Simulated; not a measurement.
# NdBi2O4Br, PBE: a self-consistent calculation at fixed positions

Program: an electronic-structure code (development build), plane waves with its own PAW datasets. The cell is strained, with displaced atoms. It was generated, and needn't be a real material.

## Input

Lengths are in Å, energies in eV and positions fractional. Keys for the starting density, mixing and convergence are left out.

```yaml
crystal:
  lattice:
    - [3.782452, -0.105774, -0.072605]
    - [-0.105774, 3.843643, -0.071758]
    - [-0.170426, -0.168437, 8.821694]
  atoms:
    - { symbol: Nd, position: [0.99535, 0.02784, 0.994027] }
    - { symbol: Bi, position: [0.491815, 0.486819, 0.718304] }
    - { symbol: Bi, position: [0.519542, 0.496283, 0.27871] }
    - { symbol: O, position: [0.483161, 0.003975, 0.834008] }
    - { symbol: O, position: [0.000486, 0.507846, 0.840046] }
    - { symbol: O, position: [0.454971, 0.991202, 0.152963] }
    - { symbol: O, position: [0.014263, 0.521577, 0.164105] }
    - { symbol: Br, position: [0.010582, 0.987265, 0.502446] }
kpoints:
  mp_grid: { grid: [5, 5, 2], shift: [0.5, 0.5, 0.5] }
magnetization:
  spin_polarized: true
scf:
  occupations: { method: gaussian, width: 0.0171 }
hamiltonian:
  pseudopotentials: { kind: paw }
  xc: pbe
basis:
  ecutwfc: 420
```

## Result

- Free energy: -37181.0822 eV per cell, -4647.6353 eV per atom (its zero depends on the PAW datasets)
- Energy extrapolated to zero smearing: -37181.0822 eV per cell
- Valence electrons: 75
- k-points at the start of the run: 25
- Spin: collinear
- Total spin moment of the cell: about 3.0 μB

Electrons near each atom are the smooth valence density's integral over a sphere (radii in Å: Nd 1.40, Bi 1.40, O 0.95, Br 1.40). The spheres may overlap, only waves up to 11 Å⁻¹ are summed, and the values aren't ionic charges. The spin moments are the program's own, from other spheres that don't overlap.

| Atom | Electrons | Spin moment, μB |
|---|---|---|
| Nd 1 | 11.76 | 2.82 |
| Bi 2 | 12.88 | 0.00 |
| Bi 3 | 12.86 | 0.00 |
| O 4 | 5.76 | -0.01 |
| O 5 | 5.76 | -0.01 |
| O 6 | 5.74 | -0.01 |
| O 7 | 5.75 | -0.01 |
| Br 8 | 6.13 | 0.00 |

Long-wave Fourier components of the smooth valence density, as its integral over the cell times exp(-iG·r), in electrons:

| h k l | d, Å | Re | Im |
|---|---|---|---|
| 0 0 1 | 8.812 | 13.5 | 0.69 |
| 0 0 2 | 4.406 | -14.9 | -0.05 |
| 0 1 0 | 3.837 | -6.73 | -1.09 |
| 1 0 0 | 3.776 | -6.35 | -1.76 |
| 0 1 -1 | 3.570 | 6.61 | -1.63 |
| 1 0 -1 | 3.522 | 7.25 | -0.83 |
| 0 1 1 | 3.468 | 9.00 | -0.24 |
| 1 0 1 | 3.421 | 8.10 | -1.00 |
| 0 1 -2 | 2.952 | 23.1 | -0.78 |
| 0 0 3 | 2.937 | -5.70 | 0.35 |
| 1 0 -2 | 2.926 | 24.5 | -0.61 |
| 0 1 2 | 2.839 | 23.1 | -0.35 |
| 1 0 2 | 2.812 | 20.2 | 1.28 |
| 1 -1 0 | 2.771 | 5.48 | -2.36 |

This state isn't known to be the ground state. An open f shell has many self-consistent states, and a run often ends in a higher one.
